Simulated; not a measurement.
# S2Yb2F2, revPBE with spin-orbit coupling: a self-consistent calculation at fixed positions

Program: an electronic-structure code (development build), plane waves with its own PAW datasets. The cell is a known structure type with other elements put in, at an estimated volume. It was generated, and needn't be a real material.

## Input

Lengths are in Å, energies in eV and positions fractional. Keys for the starting density, mixing and convergence are left out.

```yaml
crystal:
  lattice:
    - [3.769634, 0.0, 0.0]
    - [0.0, 3.769634, 0.0]
    - [0.0, 0.0, 6.594978]
  atoms:
    - { symbol: S, position: [0.25, 0.25, 0.6485] }
    - { symbol: S, position: [0.75, 0.75, 0.3515] }
    - { symbol: Yb, position: [0.25, 0.25, 0.231], spin: 1, spin_axis: [0.0, 0.0, 1.0] }
    - { symbol: Yb, position: [0.75, 0.75, 0.769], spin: -1, spin_axis: [0.0, 0.0, 1.0] }
    - { symbol: F, position: [0.75, 0.25, 0.0] }
    - { symbol: F, position: [0.25, 0.75, 0.0] }
kpoints:
  mp_grid: { grid: [5, 5, 3], shift: [0.5, 0.5, 0.5] }
magnetization:
  noncollinear: true
  spin_orbit: true
scf:
  occupations: { method: fermi_dirac }
hamiltonian:
  pseudopotentials: { kind: paw_fr }
  xc: revpbe
basis:
  ecutwfc: 420
```

## Result

- Free energy: -31077.7815 eV per cell, -5179.6302 eV per atom (its zero depends on the PAW datasets)
- Energy extrapolated to zero smearing: -31077.5949 eV per cell
- Valence electrons: 74
- k-points at the start of the run: 13
- Spin: spinor wavefunctions
- Total spin moment of the cell: about (0.0, 0.0, 0.0) μB

Electrons near each atom are the smooth valence density's integral over a sphere (radii in Å: S 1.32, Yb 1.40, F 0.96). The spheres may overlap, only waves up to 11 Å⁻¹ are summed, and the values aren't ionic charges. The spin moments are the program's own, under a smooth weight round each atom that overlaps its neighbours', so an atom can show some of a neighbour's spin and they needn't add up to the total.

| Atom | Electrons | Spin moment (x, y, z), μB |
|---|---|---|
| S 1 | 5.43 | 0.00, 0.00, 0.00 |
| S 2 | 5.43 | 0.00, 0.00, 0.00 |
| Yb 3 | 21.93 | 0.00, 0.00, 0.21 |
| Yb 4 | 21.93 | 0.00, 0.00, -0.21 |
| F 5 | 6.75 | 0.00, 0.00, 0.00 |
| F 6 | 6.75 | 0.00, 0.00, 0.00 |

Long-wave Fourier components of the smooth valence density, as the integral over the cell of the density times exp(-iG·r), in electrons:

| h k l | d, Å | Re | Im |
|---|---|---|---|
| 0 0 1 | 6.595 | 12.3 | 0.00 |
| 0 0 2 | 3.297 | -23.9 | 0.00 |
| 0 1 1 | 3.273 | -29.1 | 0.00 |
| 0 1 -1 | 3.273 | 29.1 | 0.00 |
| 1 0 1 | 3.273 | -29.1 | 0.00 |
| 1 0 -1 | 3.273 | 29.1 | 0.00 |
| 1 1 0 | 2.666 | -24.3 | 0.00 |
| 1 -1 0 | 2.666 | 24.3 | 0.00 |
| 0 1 2 | 2.482 | -10.2 | 0.00 |
| 0 1 -2 | 2.482 | 10.2 | 0.00 |
| 1 0 2 | 2.482 | -10.2 | 0.00 |
| 1 0 -2 | 2.482 | 10.2 | 0.00 |
| 1 1 1 | 2.471 | 8.42 | 0.00 |
| 1 1 -1 | 2.471 | 8.42 | 0.00 |

This state isn't known to be the ground state.
